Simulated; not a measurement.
# Ni2S2Hf2, PBE0: a self-consistent calculation at fixed positions

Program: an electronic-structure code (development build), plane waves with its own PAW datasets. The cell is a known structure type with other elements put in, then strained and with its atoms displaced. It was generated, and needn't be a real material.

## Input

Lengths are in Å, energies in eV and positions fractional. Keys for the starting density, mixing and convergence are left out.

```yaml
crystal:
  lattice:
    - [3.458559, 0.004195, 0.007419]
    - [0.004195, 3.436522, 0.021894]
    - [0.016862, 0.049758, 7.802702]
  atoms:
    - { symbol: Ni, position: [0.015453, 0.973275, 0.995961], spin: 2.0 }
    - { symbol: Ni, position: [0.497721, 0.507553, 0.012329], spin: 2.0 }
    - { symbol: S, position: [0.012906, 0.526398, 0.628699] }
    - { symbol: S, position: [0.526603, 0.985105, 0.384814] }
    - { symbol: Hf, position: [0.935014, 0.514344, 0.260384] }
    - { symbol: Hf, position: [0.555817, 0.983566, 0.781252] }
kpoints:
  mp_grid: { grid: [3, 3, 1], shift: [0, 0, 0] }
magnetization:
  spin_polarized: true
scf:
  occupations: { method: cold, width: 0.0104 }
hamiltonian:
  pseudopotentials: { kind: paw }
  xc: pbe0
basis:
  ecutwfc: 420
```

## Result

The hybrid ran on the mesh above. Its free energy and density were then corrected to a 5×5×3 mesh, by adding the change that a PBE run showed between the two meshes.

- Free energy: -44924.1198 eV per cell, -7487.3533 eV per atom (its zero depends on the PAW datasets)
- Valence electrons: 100
- k-points at the start of the run: 5
- Spin: collinear, with every site's spin moment under 0.01 μB

Electrons near each atom are the smooth valence density's integral over a sphere (radii in Å: Ni 1.38, S 1.32, Hf 1.40). The spheres may overlap, only waves up to 11 Å⁻¹ are summed, and the values aren't ionic charges.

| Atom | Electrons |
|---|---|
| Ni 1 | 18.21 |
| Ni 2 | 18.17 |
| S 3 | 5.47 |
| S 4 | 5.58 |
| Hf 5 | 24.13 |
| Hf 6 | 24.18 |

Long-wave Fourier components of the smooth valence density, as its integral over the cell times exp(-iG·r), in electrons:

| h k l | d, Å | Re | Im |
|---|---|---|---|
| 0 0 1 | 7.802 | 29.9 | -0.97 |
| 0 0 2 | 3.901 | -7.80 | 8.67 |
| 1 0 0 | 3.458 | -0.43 | 12.8 |
| 0 1 0 | 3.436 | -0.16 | 7.64 |
| 1 0 1 | 3.167 | -2.64 | -28.5 |
| 0 1 1 | 3.160 | 3.94 | 35.5 |
| 1 0 -1 | 3.157 | -5.84 | 26.4 |
| 0 1 -1 | 3.130 | 4.68 | -29.8 |
| 0 0 3 | 2.601 | 22.1 | 0.10 |
| 0 1 2 | 2.595 | 0.70 | 10.3 |
| 1 0 2 | 2.594 | -4.28 | -17.6 |
| 1 0 -2 | 2.582 | 2.41 | -7.40 |
| 0 1 -2 | 2.562 | 2.02 | -10.5 |
| 1 1 0 | 2.441 | -7.62 | -0.01 |

This state isn't known to be the ground state.
